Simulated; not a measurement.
# InKRb2F6, PBE: a self-consistent calculation at fixed positions

Program: an electronic-structure code (development build), plane waves with its own PAW datasets. The cell is strained, with displaced atoms. It was generated, and needn't be a real material.

## Input

Lengths are in Å, energies in eV and positions fractional. Keys for the starting density, mixing and convergence are left out.

```yaml
crystal:
  lattice:
    - [0.246749, 6.397443, 0.032665]
    - [6.234263, 0.246749, -0.107288]
    - [3.316537, 3.298947, -4.436472]
  atoms:
    - { symbol: In, position: [0.999094, 0.993387, 0.003486] }
    - { symbol: K, position: [0.487992, 0.490718, 0.992986] }
    - { symbol: Rb, position: [0.752704, 0.256819, 0.502955] }
    - { symbol: Rb, position: [0.246482, 0.762742, 0.49805] }
    - { symbol: F, position: [0.266496, 0.819425, 0.992948] }
    - { symbol: F, position: [0.804725, 0.737008, 0.997935] }
    - { symbol: F, position: [0.731204, 0.187306, 0.002892] }
    - { symbol: F, position: [0.189014, 0.268586, 0.012001] }
    - { symbol: F, position: [0.225842, 0.214024, 0.578775] }
    - { symbol: F, position: [0.788142, 0.78718, 0.42995] }
kpoints:
  mp_grid: { grid: [4, 4, 4], shift: [0.0, 0.0, 0.0] }
magnetization:
  spin_polarized: false
scf:
  occupations: { method: fermi_dirac }
  lower_state_search: "off"
hamiltonian:
  pseudopotentials: { kind: paw }
  xc: pbe
basis:
  ecutwfc: 420
```

## Result

- Free energy: -18529.7628 eV per cell, -1852.9763 eV per atom (its zero depends on the PAW datasets)
- Energy extrapolated to zero smearing: -18529.7628 eV per cell
- Valence electrons: 82
- k-points at the start of the run: 36
- Spin: not polarised

Electrons near each atom are the smooth valence density's integral over a sphere (radii in Å: In 1.40, K 1.40, Rb 1.40, F 0.96). The spheres may overlap, only waves up to 11 Å⁻¹ are summed, and the values aren't ionic charges.

| Atom | Electrons |
|---|---|
| In 1 | 12.37 |
| K 2 | 7.98 |
| Rb 3 | 7.45 |
| Rb 4 | 7.45 |
| F 5 | 6.77 |
| F 6 | 6.71 |
| F 7 | 6.74 |
| F 8 | 6.71 |
| F 9 | 6.78 |
| F 10 | 6.78 |

Long-wave Fourier components of the smooth valence density, as its integral over the cell times exp(-iG·r), in electrons:

| h k l | d, Å | Re | Im |
|---|---|---|---|
| 1 0 0 | 5.196 | 9.22 | -0.50 |
| 0 1 1 | 5.163 | 9.28 | -0.57 |
| 1 0 1 | 5.135 | 9.33 | -1.32 |
| 0 1 0 | 4.995 | 10.3 | -0.12 |
| 1 1 1 | 4.639 | 15.7 | 1.60 |
| 0 0 1 | 4.397 | 18.4 | 0.20 |
| 1 -1 0 | 4.289 | 16.1 | -1.40 |
| 1 1 2 | 3.219 | 11.3 | 2.46 |
| 2 0 1 | 3.191 | 13.3 | -0.73 |
| 1 1 0 | 3.164 | 10.5 | 0.89 |
| 1 -1 -1 | 3.121 | 10.5 | 0.99 |
| 0 2 1 | 3.109 | 14.0 | 0.78 |
| 1 -1 1 | 3.021 | 11.0 | 0.68 |
| 2 1 2 | 2.787 | -5.10 | -1.71 |

This state isn't known to be the ground state.
